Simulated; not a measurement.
# GdB2Co2, PBE +U with spin-orbit coupling: a self-consistent calculation at fixed positions

Program: an electronic-structure code (development build), plane waves with its own PAW datasets. The cell is strained, with displaced atoms. It was generated, and needn't be a real material.

## Input

Lengths are in Å, energies in eV and positions fractional. Keys for the starting density, mixing and convergence are left out.

```yaml
crystal:
  lattice:
    - [0.035803, 3.607471, 0.014542]
    - [3.641727, 0.035803, 0.00787]
    - [1.828258, 1.802224, -4.798306]
  atoms:
    - { symbol: Gd, position: [0.985732, 0.98315, 0.027879], spin: 7, spin_axis: [0.00992, 0.99994, 0.00403] }
    - { symbol: B, position: [0.408927, 0.333728, 0.238336] }
    - { symbol: B, position: [0.644604, 0.628023, 0.768459] }
    - { symbol: Co, position: [0.679099, 0.215248, 0.525345], spin: 3, spin_axis: [0.00992, 0.99994, 0.00403] }
    - { symbol: Co, position: [0.252242, 0.778228, 0.469896], spin: 3, spin_axis: [0.00992, 0.99994, 0.00403] }
kpoints:
  mp_grid: { grid: [5, 5, 4], shift: [0.5, 0.0, 0.5] }
magnetization:
  noncollinear: true
  spin_orbit: true
scf:
  occupations: { method: fermi_dirac, width: 0.0229 }
hamiltonian:
  pseudopotentials: { kind: paw_fr }
  xc: pbe
  hubbard:
    projectors: all-electron-ortho-atomic
    sites:
      - { species: Co, l: d, u_eff: 2.89 }
      - { species: Gd, l: f, u_eff: 7.08 }
basis:
  ecutwfc: 420
```

## Result

- Free energy: -19903.2228 eV per cell, -3980.6446 eV per atom (its zero depends on the PAW datasets)
- Energy extrapolated to zero smearing: -19903.2211 eV per cell
- Valence electrons: 58
- k-points at the start of the run: 100
- Spin: spinor wavefunctions
- Total spin moment of the cell: about (-0.5, 1.0, 5.4) μB

Electrons near each atom are the smooth valence density's integral over a sphere (radii in Å: Gd 1.40, B 1.15, Co 1.39). The spheres may overlap, only waves up to 11 Å⁻¹ are summed, and the values aren't ionic charges. The spin moments are the program's own, under a smooth weight round each atom that overlaps its neighbours', so an atom can show some of a neighbour's spin and they needn't add up to the total.

| Atom | Electrons | Spin moment (x, y, z), μB |
|---|---|---|
| Gd 1 | 15.85 | -0.29, 0.14, 6.74 |
| B 2 | 2.85 | 0.00, 0.00, 0.05 |
| B 3 | 2.65 | 0.00, -0.01, 0.05 |
| Co 4 | 17.00 | -0.26, 0.38, -0.94 |
| Co 5 | 17.03 | 0.02, 0.49, -0.93 |

Eigenvalues of the Hubbard occupation matrices (spin and orbital together):

- Gd 1 4f: 0.00 0.00 0.00 0.00 0.00 0.01 0.01 1.00 1.00 1.00 1.00 1.00 1.00 1.00
- Co 4 3d: 0.21 0.64 0.78 0.82 0.84 0.86 0.87 0.88 0.92 0.95
- Co 5 3d: 0.21 0.63 0.76 0.83 0.85 0.86 0.88 0.90 0.91 0.95

Long-wave Fourier components of the smooth valence density, as its integral over the cell times exp(-iG·r), in electrons:

| h k l | d, Å | Re | Im |
|---|---|---|---|
| 0 0 1 | 4.809 | -15.2 | -2.92 |
| 0 1 0 | 3.410 | 14.9 | 1.06 |
| 0 1 1 | 3.401 | 8.08 | -1.10 |
| 1 0 0 | 3.386 | 3.06 | 0.15 |
| 1 0 1 | 3.368 | 10.5 | -0.15 |
| 1 1 1 | 2.588 | -10.8 | -5.56 |
| 1 -1 0 | 2.538 | -11.8 | -5.18 |
| 0 1 -1 | 2.411 | 1.26 | 2.47 |
| 1 0 -1 | 2.406 | 17.6 | 3.69 |
| 0 0 2 | 2.405 | 26.6 | -2.12 |
| 0 1 2 | 2.401 | 5.48 | -2.07 |
| 1 0 2 | 2.387 | 11.5 | -1.72 |
| 1 1 0 | 2.287 | 26.3 | 6.06 |
| 1 1 2 | 2.271 | 28.4 | 4.32 |

This state isn't known to be the ground state.
